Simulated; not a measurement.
# CuGe2, PBE: a self-consistent calculation at fixed positions

Program: an electronic-structure code (development build), plane waves with its own PAW datasets. The cell is a known structure type with other elements put in, then strained and with its atoms displaced. It was generated, and needn't be a real material.

## Input

Lengths are in Å, energies in eV and positions fractional. Keys for the starting density, mixing and convergence are left out.

```yaml
crystal:
  lattice:
    - [2.561095, 4.118814, 0.092986]
    - [-2.420431, 4.037602, -0.011147]
    - [0.099308, 0.045061, 4.682603]
  atoms:
    - { symbol: Cu, position: [0.003787, 0.992946, 0.995957] }
    - { symbol: Ge, position: [0.346337, 0.326694, 0.480525] }
    - { symbol: Ge, position: [0.64271, 0.65641, 0.517012] }
kpoints:
  mp_grid: { grid: [4, 4, 4], shift: [0.5, 0.0, 0.5] }
magnetization:
  spin_polarized: false
scf:
  occupations: { method: methfessel_paxton, width: 0.0561 }
  lower_state_search: "off"
hamiltonian:
  pseudopotentials: { kind: paw }
  xc: pbe
basis:
  ecutwfc: 420
```

## Result

- Free energy: -15211.6680 eV per cell, -5070.5560 eV per atom (its zero depends on the PAW datasets)
- Energy extrapolated to zero smearing: -15211.6681 eV per cell
- Valence electrons: 47
- k-points at the start of the run: 32
- Spin: not polarised

Electrons near each atom are the smooth valence density's integral over a sphere (radii in Å: Cu 1.40, Ge 1.40). The spheres may overlap, only waves up to 11 Å⁻¹ are summed, and the values aren't ionic charges.

| Atom | Electrons |
|---|---|
| Cu 1 | 17.88 |
| Ge 2 | 12.52 |
| Ge 3 | 12.52 |

Long-wave Fourier components of the smooth valence density, as its integral over the cell times exp(-iG·r), in electrons:

| h k l | d, Å | Re | Im |
|---|---|---|---|
| 0 0 1 | 4.679 | -6.36 | 0.25 |
| 1 0 0 | 4.311 | 2.94 | -0.86 |
| 0 1 0 | 4.186 | 4.94 | 0.12 |
| 1 1 0 | 4.076 | 7.70 | -0.42 |
| 1 0 1 | 3.245 | 25.1 | 0.45 |
| 0 1 -1 | 3.160 | 26.8 | 0.82 |
| 1 1 1 | 3.102 | 24.2 | 1.58 |
| 1 0 -1 | 3.100 | 28.1 | -0.37 |
| 0 1 1 | 3.081 | 22.6 | 1.51 |
| 1 1 -1 | 3.045 | 20.0 | 0.35 |
| 1 -1 0 | 2.488 | 30.1 | -1.22 |
| 2 1 0 | 2.419 | 29.1 | 1.92 |
| 1 2 0 | 2.353 | 28.8 | 3.09 |
| 0 0 2 | 2.339 | 28.9 | 0.90 |

This state isn't known to be the ground state.
